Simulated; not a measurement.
# Zn2Mn4O8, r2SCAN: a self-consistent calculation at fixed positions

Program: an electronic-structure code (development build), plane waves with its own PAW datasets. The cell is a known structure type with other elements put in, at an estimated volume. It was generated, and needn't be a real material.

## Input

Lengths are in Å, energies in eV and positions fractional. Keys for the starting density, mixing and convergence are left out.

```yaml
crystal:
  lattice:
    - [0.0, 4.06335022, 4.06335022]
    - [4.06335022, 0.0, 4.06335022]
    - [4.06335022, 4.06335022, 0.0]
  atoms:
    - { symbol: Zn, position: [0.125, 0.125, 0.125] }
    - { symbol: Zn, position: [0.875, 0.875, 0.875] }
    - { symbol: Mn, position: [0.5, 0.5, 0.5] }
    - { symbol: Mn, position: [0.0, 0.5, 0.5] }
    - { symbol: Mn, position: [0.5, 0.5, 0.0] }
    - { symbol: Mn, position: [0.5, 0.0, 0.5] }
    - { symbol: O, position: [0.2635, 0.2635, 0.2635] }
    - { symbol: O, position: [0.2905, 0.7365, 0.7365] }
    - { symbol: O, position: [0.2635, 0.2635, 0.7095] }
    - { symbol: O, position: [0.7365, 0.2905, 0.7365] }
    - { symbol: O, position: [0.7095, 0.2635, 0.2635] }
    - { symbol: O, position: [0.7365, 0.7365, 0.7365] }
    - { symbol: O, position: [0.2635, 0.7095, 0.2635] }
    - { symbol: O, position: [0.7365, 0.7365, 0.2905] }
kpoints:
  mp_grid: { grid: [4, 4, 4], shift: [0.0, 0.0, 0.0] }
magnetization:
  spin_polarized: false
scf:
  occupations: { method: fermi_dirac }
  lower_state_search: "off"
hamiltonian:
  pseudopotentials: { kind: paw }
  xc: r2scan
basis:
  ecutwfc: 500
```

## Result

- Free energy: -26815.7400 eV per cell, -1915.4100 eV per atom (its zero depends on the PAW datasets)
- Energy extrapolated to zero smearing: -26815.3681 eV per cell
- Valence electrons: 132
- k-points at the start of the run: 8
- Spin: not polarised

Electrons near each atom are the smooth valence density's integral over a sphere (radii in Å: Zn 1.40, Mn 1.40, O 0.95). The spheres may overlap, only waves up to 11 Å⁻¹ are summed, and the values aren't ionic charges.

| Atom | Electrons |
|---|---|
| Zn 1 | 11.88 |
| Zn 2 | 11.88 |
| Mn 3 | 15.77 |
| Mn 4 | 15.77 |
| Mn 5 | 15.77 |
| Mn 6 | 15.77 |
| O 7 | 5.82 |
| O 8 | 5.82 |
| O 9 | 5.82 |
| O 10 | 5.82 |
| O 11 | 5.82 |
| O 12 | 5.82 |
| O 13 | 5.82 |
| O 14 | 5.82 |

Long-wave Fourier components of the smooth valence density, as the integral over the cell of the density times exp(-iG·r), in electrons:

| h k l | d, Å | Re | Im |
|---|---|---|---|
| 0 0 1 | 4.692 | -16.3 | 0.00 |
| 0 1 0 | 4.692 | -16.3 | 0.00 |
| 1 0 0 | 4.692 | -16.3 | 0.00 |
| 1 1 1 | 4.692 | 16.3 | 0.00 |
| 0 1 -1 | 2.873 | 17.4 | 0.00 |
| 1 0 -1 | 2.873 | 17.4 | 0.00 |
| 1 1 2 | 2.873 | -17.4 | 0.00 |
| 1 2 1 | 2.873 | -17.4 | 0.00 |
| 1 -1 0 | 2.873 | 17.4 | 0.00 |
| 2 1 1 | 2.873 | -17.4 | 0.00 |
| 0 1 2 | 2.450 | -27.3 | 0.00 |
| 0 2 1 | 2.450 | -27.3 | 0.00 |
| 1 0 2 | 2.450 | -27.3 | 0.00 |
| 1 1 -1 | 2.450 | 27.3 | 0.00 |

This state isn't known to be the ground state. Spin polarisation was switched off, and a magnetic state may lie much lower.
